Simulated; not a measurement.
# K2Sb2Mn2MgRh6As4, PBE: a self-consistent calculation at fixed positions

Program: an electronic-structure code (development build), plane waves with its own PAW datasets. The cell is a stack of two films. It was generated, and needn't be a real material.

## Input

Lengths are in Å, energies in eV and positions fractional. Keys for the starting density, mixing and convergence are left out.

```yaml
crystal:
  lattice:
    - [7.629665, 0.065051, 0.011794]
    - [-0.034829, -4.15256, -0.019146]
    - [0.017332, 0.052551, 11.740685]
  atoms:
    - { symbol: K, position: [0.290834, 0.223309, 0.342493] }
    - { symbol: K, position: [0.943446, 0.782668, 0.123047] }
    - { symbol: Sb, position: [0.798349, 0.223023, 0.376746] }
    - { symbol: Sb, position: [0.392863, 0.715049, 0.111964] }
    - { symbol: Mn, position: [0.588567, 0.759494, 0.373777] }
    - { symbol: Mn, position: [0.599865, 0.27794, 0.12355] }
    - { symbol: Mg, position: [0.104329, 0.173281, 0.641089] }
    - { symbol: Rh, position: [0.408946, 0.148956, 0.865587] }
    - { symbol: Rh, position: [0.807331, 0.111868, 0.871373] }
    - { symbol: Rh, position: [0.615957, 0.118079, 0.667402] }
    - { symbol: Rh, position: [0.385291, 0.660495, 0.544967] }
    - { symbol: Rh, position: [0.822103, 0.618507, 0.522624] }
    - { symbol: Rh, position: [0.080721, 0.683629, 0.822974] }
    - { symbol: As, position: [0.109339, 0.140487, 0.966666] }
    - { symbol: As, position: [0.827393, 0.689247, 0.72068] }
    - { symbol: As, position: [0.341335, 0.634568, 0.736616] }
    - { symbol: As, position: [0.595047, 0.592806, 0.938511] }
kpoints:
  mp_grid: { grid: [3, 4, 2], shift: [0.5, 0.0, 0.0] }
magnetization:
  spin_polarized: false
scf:
  occupations: { method: fermi_dirac }
  lower_state_search: "off"
hamiltonian:
  pseudopotentials: { kind: paw }
  xc: pbe
basis:
  ecutwfc: 420
```

## Result

- Free energy: -83602.8544 eV per cell, -4917.8150 eV per atom (its zero depends on the PAW datasets)
- Energy extrapolated to zero smearing: -83602.4960 eV per cell
- Valence electrons: 250
- k-points at the start of the run: 14
- Spin: not polarised

Electrons near each atom are the smooth valence density's integral over a sphere (radii in Å: K 1.40, Sb 1.40, Mn 1.40, Mg 1.40, Rh 1.40, As 1.40). The spheres may overlap, only waves up to 11 Å⁻¹ are summed, and the values aren't ionic charges.

| Atom | Electrons |
|---|---|
| K 1 | 7.90 |
| K 2 | 7.94 |
| Sb 3 | 13.28 |
| Sb 4 | 13.19 |
| Mn 5 | 14.34 |
| Mn 6 | 14.27 |
| Mg 7 | 8.73 |
| Rh 8 | 16.21 |
| Rh 9 | 16.16 |
| Rh 10 | 15.97 |
| Rh 11 | 16.15 |
| Rh 12 | 16.35 |
| Rh 13 | 16.51 |
| As 14 | 14.06 |
| As 15 | 14.45 |
| As 16 | 14.46 |
| As 17 | 14.12 |

Long-wave Fourier components of the smooth valence density, as its integral over the cell times exp(-iG·r), in electrons:

| h k l | d, Å | Re | Im |
|---|---|---|---|
| 0 0 1 | 11.740 | 9.25 | 51.8 |
| 1 0 0 | 7.629 | -29.6 | 22.0 |
| 1 0 1 | 6.405 | 9.10 | -2.41 |
| 1 0 -1 | 6.388 | -5.33 | -28.6 |
| 0 0 2 | 5.870 | 2.10 | 15.1 |
| 1 0 2 | 4.659 | -10.5 | 13.8 |
| 1 0 -2 | 4.646 | 4.30 | -4.82 |
| 0 1 0 | 4.152 | -5.05 | 14.3 |
| 0 1 -1 | 3.926 | 22.6 | -18.3 |
| 0 0 3 | 3.913 | -6.08 | -11.6 |
| 0 1 1 | 3.903 | 4.25 | -15.5 |
| 2 0 0 | 3.814 | -3.16 | 11.0 |
| 1 -1 0 | 3.673 | 3.29 | 5.69 |
| 2 0 1 | 3.631 | 18.5 | -25.4 |

This state isn't known to be the ground state.
